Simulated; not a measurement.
# Li4C4O15Si4, a composed functional: a self-consistent calculation at fixed positions

Program: an electronic-structure code (development build), plane waves with its own PAW datasets. The cell is a crystal's, with a point defect. It was generated, and needn't be a real material.

## Input

Lengths are in Å, energies in eV and positions fractional. Keys for the starting density, mixing and convergence are left out.

```yaml
crystal:
  lattice:
    - [2.173721, 2.179956, 3.371175]
    - [6.491934, -2.165789, -3.361445]
    - [2.173274, 6.536533, -3.368731]
  atoms:
    - { symbol: Li, position: [0.350979, 0.10239, 0.231647] }
    - { symbol: Li, position: [0.891861, 0.614179, 0.246362] }
    - { symbol: Li, position: [0.130029, 0.379177, 0.763727] }
    - { symbol: Li, position: [0.601729, 0.893814, 0.767462] }
    - { symbol: C, position: [0.190304, 0.068994, 0.630667] }
    - { symbol: C, position: [0.686615, 0.541236, 0.635296] }
    - { symbol: C, position: [0.933742, 0.308451, 0.122576] }
    - { symbol: C, position: [0.409707, 0.806535, 0.122785] }
    - { symbol: O, position: [0.344467, 0.072418, 0.014884] }
    - { symbol: O, position: [0.809369, 0.568149, 0.006852] }
    - { symbol: O, position: [0.09703, 0.331081, 0.518204] }
    - { symbol: O, position: [0.612721, 0.816901, 0.497617] }
    - { symbol: O, position: [0.62389, 0.417741, 0.422515] }
    - { symbol: O, position: [0.110709, 0.945501, 0.423248] }
    - { symbol: O, position: [0.844189, 0.161188, 0.936857] }
    - { symbol: O, position: [0.357339, 0.675267, 0.934] }
    - { symbol: O, position: [0.957759, 0.890115, 0.851245] }
    - { symbol: O, position: [0.713442, 0.128166, 0.35711] }
    - { symbol: O, position: [0.210377, 0.623294, 0.364094] }
    - { symbol: O, position: [0.57072, 0.121733, 0.703405] }
    - { symbol: O, position: [0.074142, 0.626472, 0.699099] }
    - { symbol: O, position: [0.297526, 0.371048, 0.20919] }
    - { symbol: O, position: [0.863267, 0.895389, 0.206774] }
    - { symbol: Si, position: [0.007278, 0.025575, 0.991757] }
    - { symbol: Si, position: [0.5159, 0.51484, 0.007302] }
    - { symbol: Si, position: [0.740009, 0.239271, 0.520736] }
    - { symbol: Si, position: [0.236197, 0.753111, 0.487178] }
kpoints:
  mp_grid: { grid: [4, 3, 3], shift: [0.5, 0.0, 0.0] }
magnetization:
  spin_polarized: false
scf:
  occupations: { method: fermi_dirac }
  lower_state_search: "off"
hamiltonian:
  pseudopotentials: { kind: paw }
  xc: { exchange: r2scan, correlation: pbesol }
basis:
  ecutwfc: 500
```

## Result

- Free energy: -12915.5193 eV per cell, -478.3526 eV per atom (its zero depends on the PAW datasets)
- Energy extrapolated to zero smearing: -12915.4016 eV per cell
- Valence electrons: 134
- k-points at the start of the run: 18
- Spin: not polarised

Electrons near each atom are the smooth valence density's integral over a sphere (radii in Å: Li 1.40, C 1.06, O 0.95, Si 1.40). The spheres may overlap, only waves up to 11 Å⁻¹ are summed, and the values aren't ionic charges.

| Atom | Electrons |
|---|---|
| Li 1 | 4.28 |
| Li 2 | 3.51 |
| Li 3 | 3.22 |
| Li 4 | 4.04 |
| C 5 | 2.98 |
| C 6 | 2.95 |
| C 7 | 2.96 |
| C 8 | 2.94 |
| O 9 | 5.80 |
| O 10 | 5.99 |
| O 11 | 5.60 |
| O 12 | 5.55 |
| O 13 | 5.73 |
| O 14 | 5.72 |
| O 15 | 6.02 |
| O 16 | 5.82 |
| O 17 | 5.69 |
| O 18 | 5.68 |
| O 19 | 5.85 |
| O 20 | 5.87 |
| O 21 | 5.67 |
| O 22 | 5.60 |
| O 23 | 5.61 |
| Si 24 | 8.41 |
| Si 25 | 7.40 |
| Si 26 | 7.40 |
| Si 27 | 7.00 |

Long-wave Fourier components of the smooth valence density, as its integral over the cell times exp(-iG·r), in electrons:

| h k l | d, Å | Re | Im |
|---|---|---|---|
| 0 1 0 | 7.442 | 5.69 | 1.72 |
| 0 0 1 | 7.317 | -2.78 | -4.97 |
| 0 1 1 | 5.872 | 0.96 | 5.04 |
| 0 1 -1 | 4.743 | 6.20 | -0.03 |
| 1 0 0 | 4.433 | 6.68 | 1.03 |
| 1 0 1 | 4.256 | -0.87 | 2.75 |
| 1 -1 0 | 3.992 | -4.36 | 2.42 |
| 1 1 1 | 3.734 | 1.93 | -8.18 |
| 0 2 0 | 3.721 | 5.14 | -7.23 |
| 0 0 2 | 3.658 | 9.48 | 7.14 |
| 1 -1 1 | 3.656 | 4.18 | -7.10 |
| 1 1 0 | 3.648 | 3.54 | 6.15 |
| 0 2 1 | 3.641 | 13.1 | -12.0 |
| 0 1 2 | 3.596 | -6.87 | 3.76 |

This state isn't known to be the ground state.
